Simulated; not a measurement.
# Ga2P2Mn2, HSE06: a self-consistent calculation at fixed positions

Program: an electronic-structure code (development build), plane waves with its own PAW datasets. The cell is a known structure type with other elements put in, at an estimated volume. It was generated, and needn't be a real material.

## Input

Lengths are in Å, energies in eV and positions fractional. Keys for the starting density, mixing and convergence are left out.

```yaml
crystal:
  lattice:
    - [3.8126, 0.0, 0.0]
    - [0.0, 3.8126, 0.0]
    - [0.0, 0.0, 6.857315]
  atoms:
    - { symbol: Ga, position: [0.0, 0.5, 0.644] }
    - { symbol: Ga, position: [0.5, 0.0, 0.356] }
    - { symbol: P, position: [0.0, 0.5, 0.182] }
    - { symbol: P, position: [0.5, 0.0, 0.818] }
    - { symbol: Mn, position: [0.0, 0.0, 0.0] }
    - { symbol: Mn, position: [0.5, 0.5, 0.0] }
kpoints:
  mp_grid: { grid: [3, 3, 2], shift: [0, 0, 0] }
magnetization:
  spin_polarized: false
scf:
  occupations: { method: fermi_dirac }
hamiltonian:
  pseudopotentials: { kind: paw }
  xc: hse06
basis:
  ecutwfc: 420
```

## Result

The hybrid ran on the mesh above. Its free energy and density were then corrected to a 5×5×3 mesh, by adding the change that a PBE run showed between the two meshes.

- Free energy: -16871.3806 eV per cell, -2811.8968 eV per atom (its zero depends on the PAW datasets)
- Valence electrons: 66
- k-points at the start of the run: 6
- Spin: not polarised

Electrons near each atom are the smooth valence density's integral over a sphere (radii in Å: Ga 1.40, P 1.39, Mn 1.40). The spheres may overlap, only waves up to 11 Å⁻¹ are summed, and the values aren't ionic charges.

| Atom | Electrons |
|---|---|
| Ga 1 | 11.61 |
| Ga 2 | 11.61 |
| P 3 | 4.93 |
| P 4 | 4.93 |
| Mn 5 | 15.14 |
| Mn 6 | 15.14 |

Long-wave Fourier components of the smooth valence density, as its integral over the cell times exp(-iG·r), in electrons:

| h k l | d, Å | Re | Im |
|---|---|---|---|
| 0 0 1 | 6.857 | 16.4 | 0.00 |
| 0 0 2 | 3.429 | 15.1 | 0.00 |
| 0 1 1 | 3.332 | 0.00 | -11.0 |
| 0 1 -1 | 3.332 | 0.00 | 11.0 |
| 1 0 1 | 3.332 | 0.00 | 11.0 |
| 1 0 -1 | 3.332 | 0.00 | -11.0 |
| 1 1 0 | 2.696 | -0.44 | 0.00 |
| 1 -1 0 | 2.696 | -0.44 | 0.00 |
| 0 1 2 | 2.549 | 0.00 | 17.7 |
| 0 1 -2 | 2.549 | 0.00 | -17.7 |
| 1 0 2 | 2.549 | 0.00 | -17.7 |
| 1 0 -2 | 2.549 | 0.00 | 17.7 |
| 1 1 1 | 2.509 | 27.6 | 0.00 |
| 1 1 -1 | 2.509 | 27.6 | 0.00 |

This state isn't known to be the ground state.
